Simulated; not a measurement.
# MgCl2O2H4, PBE: a self-consistent calculation at fixed positions

Program: an electronic-structure code (development build), plane waves with its own PAW datasets. The cell is strained, with displaced atoms. It was generated, and needn't be a real material.

## Input

Lengths are in Å, energies in eV and positions fractional. Keys for the starting density, mixing and convergence are left out.

```yaml
crystal:
  lattice:
    - [3.615479, 4.326114, -0.084849]
    - [3.725067, -4.420821, -0.122679]
    - [0.665783, -0.023231, -3.60994]
  atoms:
    - { symbol: Mg, position: [0.999816, 0.00147, 0.995951] }
    - { symbol: Cl, position: [0.244259, 0.24275, 0.42756] }
    - { symbol: Cl, position: [0.75445, 0.754196, 0.575335] }
    - { symbol: O, position: [0.230838, 0.758888, 0.995687] }
    - { symbol: O, position: [0.764568, 0.236944, 0.997087] }
    - { symbol: H, position: [0.386317, 0.770871, 0.853881] }
    - { symbol: H, position: [0.228045, 0.607125, 0.143129] }
    - { symbol: H, position: [0.609711, 0.231657, 0.144849] }
    - { symbol: H, position: [0.772507, 0.388212, 0.855432] }
kpoints:
  mp_grid: { grid: [4, 3, 5], shift: [0.0, 0.5, 0.5] }
magnetization:
  spin_polarized: false
scf:
  occupations: { method: fermi_dirac }
  lower_state_search: "off"
hamiltonian:
  pseudopotentials: { kind: paw }
  xc: pbe
basis:
  ecutwfc: 420
```

## Result

- Free energy: -5288.0358 eV per cell, -587.5595 eV per atom (its zero depends on the PAW datasets)
- Energy extrapolated to zero smearing: -5288.0358 eV per cell
- Valence electrons: 40
- k-points at the start of the run: 31
- Spin: not polarised

Electrons near each atom are the smooth valence density's integral over a sphere (radii in Å: Mg 1.40, Cl 1.28, O 0.95, H 0.66). The spheres may overlap, only waves up to 11 Å⁻¹ are summed, and the values aren't ionic charges.

| Atom | Electrons |
|---|---|
| Mg 1 | 9.15 |
| Cl 2 | 6.27 |
| Cl 3 | 6.27 |
| O 4 | 6.06 |
| O 5 | 6.06 |
| H 6 | 1.11 |
| H 7 | 1.07 |
| H 8 | 1.07 |
| H 9 | 1.12 |

Long-wave Fourier components of the smooth valence density, as its integral over the cell times exp(-iG·r), in electrons:

| h k l | d, Å | Re | Im |
|---|---|---|---|
| 0 1 0 | 5.614 | 8.85 | -0.07 |
| 1 0 0 | 5.487 | 9.22 | 0.02 |
| 1 -1 0 | 4.372 | 5.83 | 0.01 |
| 1 1 0 | 3.590 | 10.0 | 0.10 |
| 0 0 1 | 3.590 | 11.0 | 0.50 |
| 0 1 1 | 3.285 | 3.34 | 0.14 |
| 1 0 1 | 3.243 | 3.88 | 0.25 |
| 1 1 1 | 2.854 | 23.0 | 0.60 |
| 0 1 -1 | 2.817 | 10.0 | -0.21 |
| 1 0 -1 | 2.811 | 10.3 | -0.15 |
| 0 2 0 | 2.807 | -8.91 | -0.46 |
| 1 -1 -1 | 2.785 | -8.19 | 0.08 |
| 1 -1 1 | 2.764 | -8.10 | 0.10 |
| 2 0 0 | 2.743 | -8.46 | -0.27 |

This state isn't known to be the ground state.
